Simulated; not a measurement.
# RuBr2, a composed functional: a self-consistent calculation at fixed positions

Program: an electronic-structure code (development build), plane waves with its own PAW datasets. The cell is a known structure type with other elements put in, then strained and with its atoms displaced. It was generated, and needn't be a real material.

## Input

Lengths are in Å, energies in eV and positions fractional. Keys for the starting density, mixing and convergence are left out.

```yaml
crystal:
  lattice:
    - [3.766544, 0.002148, -0.011023]
    - [-1.881412, 3.234066, -0.005094]
    - [-0.018185, -0.020202, 6.203393]
  atoms:
    - { symbol: Ru, position: [0.965723, 0.988351, 0.996101] }
    - { symbol: Br, position: [0.326718, 0.660796, 0.250705] }
    - { symbol: Br, position: [0.679625, 0.339869, 0.732731] }
kpoints:
  mp_grid: { grid: [6, 6, 3], shift: [0.5, 0.5, 0.5] }
magnetization:
  spin_polarized: false
scf:
  occupations: { method: fermi_dirac }
  lower_state_search: "off"
hamiltonian:
  pseudopotentials: { kind: paw }
  xc: { exchange: r2scan, correlation: pbe }
basis:
  ecutwfc: 500
```

## Result

- Free energy: -11475.4411 eV per cell, -3825.1470 eV per atom (its zero depends on the PAW datasets)
- Energy extrapolated to zero smearing: -11475.4404 eV per cell
- Valence electrons: 30
- k-points at the start of the run: 54
- Spin: not polarised

Electrons near each atom are the smooth valence density's integral over a sphere (radii in Å: Ru 1.40, Br 1.40). The spheres may overlap, only waves up to 11 Å⁻¹ are summed, and the values aren't ionic charges.

| Atom | Electrons |
|---|---|
| Ru 1 | 14.73 |
| Br 2 | 6.10 |
| Br 3 | 6.10 |

Long-wave Fourier components of the smooth valence density, as its integral over the cell times exp(-iG·r), in electrons:

| h k l | d, Å | Re | Im |
|---|---|---|---|
| 0 0 1 | 6.203 | 13.4 | 0.32 |
| 1 0 0 | 3.257 | 7.17 | 2.27 |
| 1 -1 0 | 3.253 | 6.82 | 1.52 |
| 0 1 0 | 3.235 | 6.79 | 0.76 |
| 0 0 2 | 3.102 | 3.99 | -0.15 |
| 1 0 -1 | 2.893 | 13.9 | 1.45 |
| 1 -1 -1 | 2.883 | 4.90 | 1.43 |
| 1 -1 1 | 2.879 | 13.7 | 1.69 |
| 0 1 -1 | 2.876 | 5.01 | 0.70 |
| 1 0 1 | 2.874 | 4.46 | 2.09 |
| 0 1 1 | 2.861 | 13.6 | 1.12 |
| 1 0 -2 | 2.255 | 7.76 | 1.07 |
| 1 -1 -2 | 2.247 | 8.53 | 0.48 |
| 0 1 -2 | 2.246 | 8.61 | 0.01 |

This state isn't known to be the ground state.
